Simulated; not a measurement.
# ReYBa2O6, PBE: a self-consistent calculation at fixed positions

Program: an electronic-structure code (development build), plane waves with its own PAW datasets. The cell is a known structure type with other elements put in, at an estimated volume. It was generated, and needn't be a real material.

## Input

Lengths are in Å, energies in eV and positions fractional. Keys for the starting density, mixing and convergence are left out.

```yaml
crystal:
  lattice:
    - [0.0, 4.23786001, 4.23786001]
    - [4.23786001, 0.0, 4.23786001]
    - [4.23786001, 4.23786001, 0.0]
  atoms:
    - { symbol: Re, position: [0.0, 0.0, 0.0], spin: 2.0 }
    - { symbol: "Y", position: [0.5, 0.5, 0.5] }
    - { symbol: Ba, position: [0.25, 0.25, 0.25] }
    - { symbol: Ba, position: [0.75, 0.75, 0.75] }
    - { symbol: O, position: [0.763104491, 0.236895509, 0.236895509] }
    - { symbol: O, position: [0.236895509, 0.763104491, 0.763104491] }
    - { symbol: O, position: [0.236895509, 0.763104491, 0.236895509] }
    - { symbol: O, position: [0.763104491, 0.236895509, 0.763104491] }
    - { symbol: O, position: [0.236895509, 0.236895509, 0.763104491] }
    - { symbol: O, position: [0.763104491, 0.763104491, 0.236895509] }
kpoints:
  mp_grid: { grid: [4, 4, 4], shift: [0.0, 0.0, 0.0] }
magnetization:
  spin_polarized: true
scf:
  occupations: { method: fermi_dirac, width: 0.0107 }
hamiltonian:
  pseudopotentials: { kind: paw }
  xc: pbe
basis:
  ecutwfc: 420
```

## Result

- Free energy: -30032.0700 eV per cell, -3003.2070 eV per atom (its zero depends on the PAW datasets)
- Energy extrapolated to zero smearing: -30032.0690 eV per cell
- Valence electrons: 82
- k-points at the start of the run: 8
- Spin: collinear
- Total spin moment of the cell: about 2.0 μB

Electrons near each atom are the smooth valence density's integral over a sphere (radii in Å: Re 1.40, Y 1.40, Ba 1.40, O 0.95). The spheres may overlap, only waves up to 11 Å⁻¹ are summed, and the values aren't ionic charges. The spin moments are the program's own, from other spheres that don't overlap.

| Atom | Electrons | Spin moment, μB |
|---|---|---|
| Re 1 | 14.04 | 0.91 |
| Y 2 | 9.19 | 0.02 |
| Ba 3 | 7.35 | 0.01 |
| Ba 4 | 7.35 | 0.01 |
| O 5 | 5.69 | 0.04 |
| O 6 | 5.69 | 0.04 |
| O 7 | 5.69 | 0.04 |
| O 8 | 5.69 | 0.04 |
| O 9 | 5.69 | 0.04 |
| O 10 | 5.69 | 0.04 |

Long-wave Fourier components of the smooth valence density, as its integral over the cell times exp(-iG·r), in electrons:

| h k l | d, Å | Re | Im |
|---|---|---|---|
| 0 0 1 | 4.894 | 6.24 | 0.00 |
| 0 1 0 | 4.894 | 6.24 | 0.00 |
| 1 0 0 | 4.894 | 6.24 | 0.00 |
| 1 1 1 | 4.894 | 6.24 | 0.00 |
| 0 1 1 | 4.238 | 17.4 | 0.00 |
| 1 0 1 | 4.238 | 17.4 | 0.00 |
| 1 1 0 | 4.238 | 17.4 | 0.00 |
| 1 2 1 | 2.997 | 11.3 | 0.00 |
| 2 1 1 | 2.997 | 11.3 | 0.00 |
| 0 1 -1 | 2.997 | 11.3 | 0.00 |
| 1 0 -1 | 2.997 | 11.3 | 0.00 |
| 1 1 2 | 2.997 | 11.3 | 0.00 |
| 1 -1 0 | 2.997 | 11.3 | 0.00 |
| 0 1 2 | 2.555 | 1.69 | 0.00 |

This state isn't known to be the ground state.
